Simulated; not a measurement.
# Ga4Cl4Te4, a composed functional: a self-consistent calculation at fixed positions

Program: an electronic-structure code (development build), plane waves with its own PAW datasets. The cell is strained, with displaced atoms. It was generated, and needn't be a real material.

## Input

Lengths are in Å, energies in eV and positions fractional. Keys for the starting density, mixing and convergence are left out.

```yaml
crystal:
  lattice:
    - [5.854952, 0.043367, -0.060816]
    - [0.107203, 14.370803, 0.076157]
    - [-0.042421, 0.02149, 3.876562]
  atoms:
    - { symbol: Ga, position: [0.023949, 0.314639, 0.005477] }
    - { symbol: Ga, position: [0.977594, 0.691379, 0.980921] }
    - { symbol: Ga, position: [0.525071, 0.184373, 0.490261] }
    - { symbol: Ga, position: [0.479401, 0.81309, 0.511531] }
    - { symbol: Cl, position: [0.256555, 0.427042, 0.996905] }
    - { symbol: Cl, position: [0.735503, 0.570255, 0.995049] }
    - { symbol: Cl, position: [0.755603, 0.067503, 0.497046] }
    - { symbol: Cl, position: [0.241302, 0.931006, 0.483142] }
    - { symbol: Te, position: [0.233523, 0.155508, 0.003672] }
    - { symbol: Te, position: [0.755284, 0.842015, 0.021588] }
    - { symbol: Te, position: [0.733129, 0.341802, 0.488417] }
    - { symbol: Te, position: [0.252019, 0.649844, 0.501487] }
kpoints:
  mp_grid: { grid: [3, 2, 5], shift: [0.0, 0.0, 0.5] }
magnetization:
  spin_polarized: false
scf:
  occupations: { method: fermi_dirac, width: 0.0401 }
  lower_state_search: "off"
hamiltonian:
  pseudopotentials: { kind: paw }
  xc: { exchange: b88, correlation: lyp }
basis:
  ecutwfc: 420
```

## Result

- Free energy: -47506.1456 eV per cell, -3958.8455 eV per atom (its zero depends on the PAW datasets)
- Energy extrapolated to zero smearing: -47506.1456 eV per cell
- Valence electrons: 144
- k-points at the start of the run: 16
- Spin: not polarised

Electrons near each atom are the smooth valence density's integral over a sphere (radii in Å: Ga 1.40, Cl 1.28, Te 1.40). The spheres may overlap, only waves up to 11 Å⁻¹ are summed, and the values aren't ionic charges.

| Atom | Electrons |
|---|---|
| Ga 1 | 12.31 |
| Ga 2 | 12.24 |
| Ga 3 | 12.28 |
| Ga 4 | 12.23 |
| Cl 5 | 6.27 |
| Cl 6 | 6.21 |
| Cl 7 | 6.27 |
| Cl 8 | 6.24 |
| Te 9 | 14.23 |
| Te 10 | 14.28 |
| Te 11 | 14.23 |
| Te 12 | 14.19 |

Long-wave Fourier components of the smooth valence density, as its integral over the cell times exp(-iG·r), in electrons:

| h k l | d, Å | Re | Im |
|---|---|---|---|
| 0 1 0 | 14.369 | 0.08 | -0.13 |
| 0 2 0 | 7.184 | -38.8 | -0.15 |
| 1 0 0 | 5.853 | 0.00 | 0.21 |
| 1 1 0 | 5.450 | -14.8 | 0.94 |
| 1 -1 0 | 5.393 | -13.6 | 0.41 |
| 0 3 0 | 4.790 | -0.11 | -0.27 |
| 1 2 0 | 4.572 | -25.8 | -2.31 |
| 1 -2 0 | 4.505 | 24.3 | -0.69 |
| 0 0 1 | 3.876 | -0.06 | -1.87 |
| 0 1 1 | 3.752 | -9.14 | -1.30 |
| 1 3 0 | 3.735 | 35.3 | -1.05 |
| 0 1 -1 | 3.732 | -4.64 | 1.80 |
| 1 -3 0 | 3.680 | 32.9 | 0.41 |
| 0 4 0 | 3.592 | -34.6 | -2.29 |

This state isn't known to be the ground state.
